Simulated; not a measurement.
# C2Rb2Pd, PBE with spin-orbit coupling: a self-consistent calculation at fixed positions

Program: an electronic-structure code (development build), plane waves with its own PAW datasets. The cell is strained, with displaced atoms. It was generated, and needn't be a real material.

## Input

Lengths are in Å, energies in eV and positions fractional. Keys for the starting density, mixing and convergence are left out.

```yaml
crystal:
  lattice:
    - [2.758944, 4.79175, -0.054372]
    - [-2.673754, 4.742565, -0.037447]
    - [-0.016706, -0.052326, 5.298446]
  atoms:
    - { symbol: C, position: [0.982364, 0.035429, 0.371328] }
    - { symbol: C, position: [0.984496, 0.997311, 0.612609] }
    - { symbol: Rb, position: [0.330926, 0.319586, 0.269037] }
    - { symbol: Rb, position: [0.719468, 0.620641, 0.737097] }
    - { symbol: Pd, position: [0.969334, 0.015807, 0.99712], spin: 1, spin_axis: [-0.00315, -0.00988, 0.99995] }
kpoints:
  mp_grid: { grid: [4, 4, 4], shift: [0.5, 0.0, 0.0] }
magnetization:
  noncollinear: true
  spin_orbit: true
scf:
  occupations: { method: fermi_dirac }
hamiltonian:
  pseudopotentials: { kind: paw_fr }
  xc: pbe
basis:
  ecutwfc: 420
```

## Result

- Free energy: -14012.1747 eV per cell, -2802.4349 eV per atom (its zero depends on the PAW datasets)
- Energy extrapolated to zero smearing: -14012.1746 eV per cell
- Valence electrons: 44
- k-points at the start of the run: 64
- Spin: spinor wavefunctions, with every site's spin moment under 0.01 μB

Electrons near each atom are the smooth valence density's integral over a sphere (radii in Å: C 1.06, Rb 1.40, Pd 1.40). The spheres may overlap, only waves up to 11 Å⁻¹ are summed, and the values aren't ionic charges.

| Atom | Electrons |
|---|---|
| C 1 | 4.20 |
| C 2 | 4.16 |
| Rb 3 | 7.47 |
| Rb 4 | 7.47 |
| Pd 5 | 17.54 |

Long-wave Fourier components of the smooth valence density, as its integral over the cell times exp(-iG·r), in electrons:

| h k l | d, Å | Re | Im |
|---|---|---|---|
| 0 0 1 | 5.298 | 9.28 | 0.05 |
| 1 1 0 | 4.766 | 14.6 | 1.21 |
| 1 0 0 | 4.756 | 17.2 | 4.27 |
| 0 1 0 | 4.684 | 14.3 | -3.53 |
| 1 1 -1 | 3.578 | 1.76 | 0.79 |
| 1 0 -1 | 3.566 | 18.7 | 0.73 |
| 0 1 -1 | 3.517 | 18.0 | 0.76 |
| 1 0 1 | 3.513 | -0.04 | 3.70 |
| 1 1 1 | 3.509 | 17.4 | 1.31 |
| 0 1 1 | 3.501 | 1.21 | -2.06 |
| 2 1 0 | 2.764 | 21.6 | 2.56 |
| 1 2 0 | 2.721 | 21.6 | 1.08 |
| 1 -1 0 | 2.716 | 20.7 | 1.55 |
| 0 0 2 | 2.649 | 3.88 | 0.66 |

This state isn't known to be the ground state.
